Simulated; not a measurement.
# Cr2Na3F8, a composed functional: a self-consistent calculation at fixed positions

Program: an electronic-structure code (development build), plane waves with its own PAW datasets. The cell is a crystal's, with a point defect. It was generated, and needn't be a real material.

## Input

Lengths are in Å, energies in eV and positions fractional. Keys for the starting density, mixing and convergence are left out.

```yaml
crystal:
  lattice:
    - [3.273766, -0.00447, 0.008819]
    - [-0.01275, 9.109119, -0.025725]
    - [-0.260521, -0.014867, 5.413708]
  atoms:
    - { symbol: Cr, position: [0.982136, 0.989323, 0.00562], spin: 3.0 }
    - { symbol: Cr, position: [0.914579, 0.498528, 0.471852], spin: 3.0 }
    - { symbol: Na, position: [0.554075, 0.158561, 0.40918] }
    - { symbol: Na, position: [0.517573, 0.811526, 0.591777] }
    - { symbol: Na, position: [0.574659, 0.29649, 0.953013] }
    - { symbol: F, position: [0.548019, 0.449597, 0.219337] }
    - { symbol: F, position: [0.472454, 0.95253, 0.227262] }
    - { symbol: F, position: [0.493887, 0.555754, 0.746777] }
    - { symbol: F, position: [0.554947, 0.062002, 0.776635] }
    - { symbol: F, position: [0.003306, 0.198822, 0.128751] }
    - { symbol: F, position: [0.893414, 0.718487, 0.33023] }
    - { symbol: F, position: [0.024162, 0.811468, 0.884086] }
    - { symbol: F, position: [0.059033, 0.347807, 0.63903] }
kpoints:
  mp_grid: { grid: [6, 2, 4], shift: [0.0, 0.5, 0.5] }
magnetization:
  spin_polarized: true
scf:
  occupations: { method: gaussian, width: 0.0608 }
hamiltonian:
  pseudopotentials: { kind: paw }
  xc:
    exchange: { pbe: { weight: 1.0, kappa: 0.726, mu: 0.1445 } }
    correlation: { lda: 1.0 }
total_charge: -1
basis:
  ecutwfc: 420
```

## Result

- Free energy: -17702.9836 eV per cell, -1361.7680 eV per atom (its zero depends on the PAW datasets)
- Energy extrapolated to zero smearing: -17702.9819 eV per cell
- Valence electrons: 112
- k-points at the start of the run: 24
- Spin: collinear
- Total spin moment of the cell: about 8.0 μB

Electrons near each atom are the smooth valence density's integral over a sphere (radii in Å: Cr 1.40, Na 1.40, F 0.96). The spheres may overlap, only waves up to 11 Å⁻¹ are summed, and the values aren't ionic charges. The spin moments are the program's own, from other spheres that don't overlap.

| Atom | Electrons | Spin moment, μB |
|---|---|---|
| Cr 1 | 14.20 | 2.71 |
| Cr 2 | 14.22 | 2.63 |
| Na 3 | 8.55 | 0.00 |
| Na 4 | 8.52 | 0.00 |
| Na 5 | 8.94 | 0.00 |
| F 6 | 6.79 | 0.06 |
| F 7 | 6.78 | 0.06 |
| F 8 | 6.71 | 0.05 |
| F 9 | 6.78 | 0.04 |
| F 10 | 6.82 | 0.01 |
| F 11 | 6.72 | 0.01 |
| F 12 | 6.80 | 0.05 |
| F 13 | 6.85 | 0.04 |

Long-wave Fourier components of the smooth valence density, as its integral over the cell times exp(-iG·r), in electrons:

| h k l | d, Å | Re | Im |
|---|---|---|---|
| 0 1 0 | 9.109 | 4.58 | -5.86 |
| 0 0 1 | 5.414 | -0.19 | -1.26 |
| 0 1 -1 | 4.666 | 25.6 | -5.17 |
| 0 1 1 | 4.643 | 17.8 | -8.25 |
| 0 2 0 | 4.554 | 9.86 | 7.17 |
| 0 2 -1 | 3.495 | 4.96 | 6.73 |
| 0 2 1 | 3.476 | -3.24 | 2.79 |
| 1 0 0 | 3.270 | -2.26 | 15.3 |
| 1 -1 0 | 3.081 | -4.02 | -9.03 |
| 1 1 0 | 3.075 | -1.46 | 1.79 |
| 0 3 0 | 3.036 | -9.27 | -3.54 |
| 1 0 -1 | 2.857 | 1.69 | 0.18 |
| 1 0 1 | 2.745 | 10.9 | -7.51 |
| 1 1 -1 | 2.727 | 32.8 | 7.43 |

This state isn't known to be the ground state.
